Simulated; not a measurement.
# H2Al2Sr, a composed functional: a self-consistent calculation at fixed positions

Program: an electronic-structure code (development build), plane waves with its own PAW datasets. The cell is strained, with displaced atoms. It was generated, and needn't be a real material.

## Input

Lengths are in Å, energies in eV and positions fractional. Keys for the starting density, mixing and convergence are left out.

```yaml
crystal:
  lattice:
    - [2.351251, 3.900854, -0.029847]
    - [-2.432825, 3.947951, -0.037654]
    - [0.008145, -0.040661, 4.838269]
  atoms:
    - { symbol: H, position: [0.32646, 0.349466, 0.099479] }
    - { symbol: H, position: [0.664238, 0.646553, 0.905561] }
    - { symbol: Al, position: [0.33861, 0.309613, 0.459017] }
    - { symbol: Al, position: [0.666607, 0.659415, 0.548829] }
    - { symbol: Sr, position: [0.95904, 0.036289, 0.979157] }
kpoints:
  mp_grid: { grid: [5, 5, 4], shift: [0.0, 0.5, 0.5] }
magnetization:
  spin_polarized: false
scf:
  occupations: { method: methfessel_paxton, width: 0.2304 }
  lower_state_search: "off"
hamiltonian:
  pseudopotentials: { kind: paw }
  xc: { exchange: { rpw86: 0.65, pbe: 0.35 }, correlation: lyp }
basis:
  ecutwfc: 420
```

## Result

- Free energy: -4691.9488 eV per cell, -938.3898 eV per atom (its zero depends on the PAW datasets)
- Energy extrapolated to zero smearing: -4691.9496 eV per cell
- Valence electrons: 18
- k-points at the start of the run: 50
- Spin: not polarised

Electrons near each atom are the smooth valence density's integral over a sphere (radii in Å: H 0.66, Al 1.40, Sr 1.40). The spheres may overlap, only waves up to 11 Å⁻¹ are summed, and the values aren't ionic charges.

| Atom | Electrons |
|---|---|
| H 1 | 0.69 |
| H 2 | 0.69 |
| Al 3 | 2.13 |
| Al 4 | 2.15 |
| Sr 5 | 7.98 |

Long-wave Fourier components of the smooth valence density, as its integral over the cell times exp(-iG·r), in electrons:

| h k l | d, Å | Re | Im |
|---|---|---|---|
| 0 0 1 | 4.838 | 5.09 | 0.99 |
| 0 1 0 | 4.121 | 3.80 | -1.57 |
| 1 0 0 | 4.048 | 3.77 | 1.58 |
| 1 1 0 | 3.923 | 4.02 | 0.04 |
| 0 1 -1 | 3.155 | 5.44 | -1.59 |
| 0 1 1 | 3.120 | 3.54 | -0.45 |
| 1 0 -1 | 3.114 | 5.87 | 0.61 |
| 1 0 1 | 3.095 | 3.32 | 1.78 |
| 1 1 -1 | 3.073 | 3.69 | -0.53 |
| 1 1 1 | 3.022 | 5.67 | 0.79 |
| 0 0 2 | 2.419 | 4.18 | 0.83 |
| 1 -1 0 | 2.392 | 4.27 | 1.56 |
| 1 2 0 | 2.315 | 4.23 | -0.56 |
| 2 1 0 | 2.276 | 4.00 | 0.93 |

This state isn't known to be the ground state.
